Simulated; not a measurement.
# C3NOH5, PBE: a self-consistent calculation at fixed positions

Program: an electronic-structure code (development build), plane waves with its own PAW datasets. The system is an isolated atom, molecule or cluster in a periodic box.

## Input

Lengths are in Å, energies in eV and positions fractional. Keys for the starting density, mixing and convergence are left out.

```yaml
crystal:
  lattice:
    - [13.186211, 0.0, 0.0]
    - [0.0, 13.480264, 0.0]
    - [0.0, 0.0, 14.667674]
  atoms:
    - { symbol: C, position: [0.441630182, 0.476999351, 0.567845755] }
    - { symbol: C, position: [0.475938854, 0.558312053, 0.489923271] }
    - { symbol: "N", position: [0.468706034, 0.39260144, 0.546410015] }
    - { symbol: O, position: [0.503144224, 0.391019746, 0.465225285] }
    - { symbol: C, position: [0.524813806, 0.488549383, 0.426822194] }
    - { symbol: H, position: [0.399739477, 0.50598179, 0.640634971] }
    - { symbol: H, position: [0.415470979, 0.596368782, 0.471955594] }
    - { symbol: H, position: [0.533971728, 0.608980254, 0.517865516] }
    - { symbol: H, position: [0.478055142, 0.480374714, 0.359365029] }
    - { symbol: H, position: [0.600260523, 0.497943412, 0.415399726] }
kpoints:
  mp_grid: { grid: [1, 1, 1], shift: [0.0, 0.0, 0.0] }
magnetization:
  spin_polarized: false
scf:
  occupations: { method: methfessel_paxton, width: 0.0802 }
  lower_state_search: "off"
hamiltonian:
  pseudopotentials: { kind: paw }
  xc: pbe
basis:
  ecutwfc: 420
```

## Result

- Free energy: -1780.1238 eV per cell, -178.0124 eV per atom (its zero depends on the PAW datasets)
- Energy extrapolated to zero smearing: -1780.1238 eV per cell
- Valence electrons: 28
- k-points at the start of the run: 1
- Spin: not polarised

Electrons near each atom are the smooth valence density's integral over a sphere (radii in Å: C 1.06, N 1.02, O 0.95, H 0.66). The spheres may overlap, only waves up to 11 Å⁻¹ are summed, and the values aren't ionic charges.

| Atom | Electrons |
|---|---|
| C 1 | 4.69 |
| C 2 | 4.72 |
| N 3 | 5.88 |
| O 4 | 6.12 |
| C 5 | 4.80 |
| H 6 | 0.68 |
| H 7 | 1.02 |
| H 8 | 0.86 |
| H 9 | 0.80 |
| H 10 | 0.98 |

Long-wave Fourier components of the smooth valence density, as its integral over the cell times exp(-iG·r), in electrons:

| h k l | d, Å | Re | Im |
|---|---|---|---|
| 0 0 1 | 14.668 | -25.5 | -0.74 |
| 0 1 0 | 13.480 | -24.1 | -5.39 |
| 1 0 0 | 13.186 | -26.4 | -2.64 |
| 0 1 1 | 9.925 | 22.0 | 5.72 |
| 0 1 -1 | 9.925 | 21.6 | 4.21 |
| 1 0 1 | 9.806 | 25.6 | 3.19 |
| 1 0 -1 | 9.806 | 22.5 | 1.45 |
| 1 1 0 | 9.426 | 22.3 | 7.55 |
| 1 -1 0 | 9.426 | 23.0 | -2.97 |
| 1 1 1 | 7.930 | -21.9 | -8.06 |
| 1 1 -1 | 7.930 | -18.6 | -5.64 |
| 1 -1 1 | 7.930 | -22.2 | 2.33 |
| 1 -1 -1 | 7.930 | -19.5 | 3.38 |
| 0 0 2 | 7.334 | 19.1 | 1.30 |

This state isn't known to be the ground state.
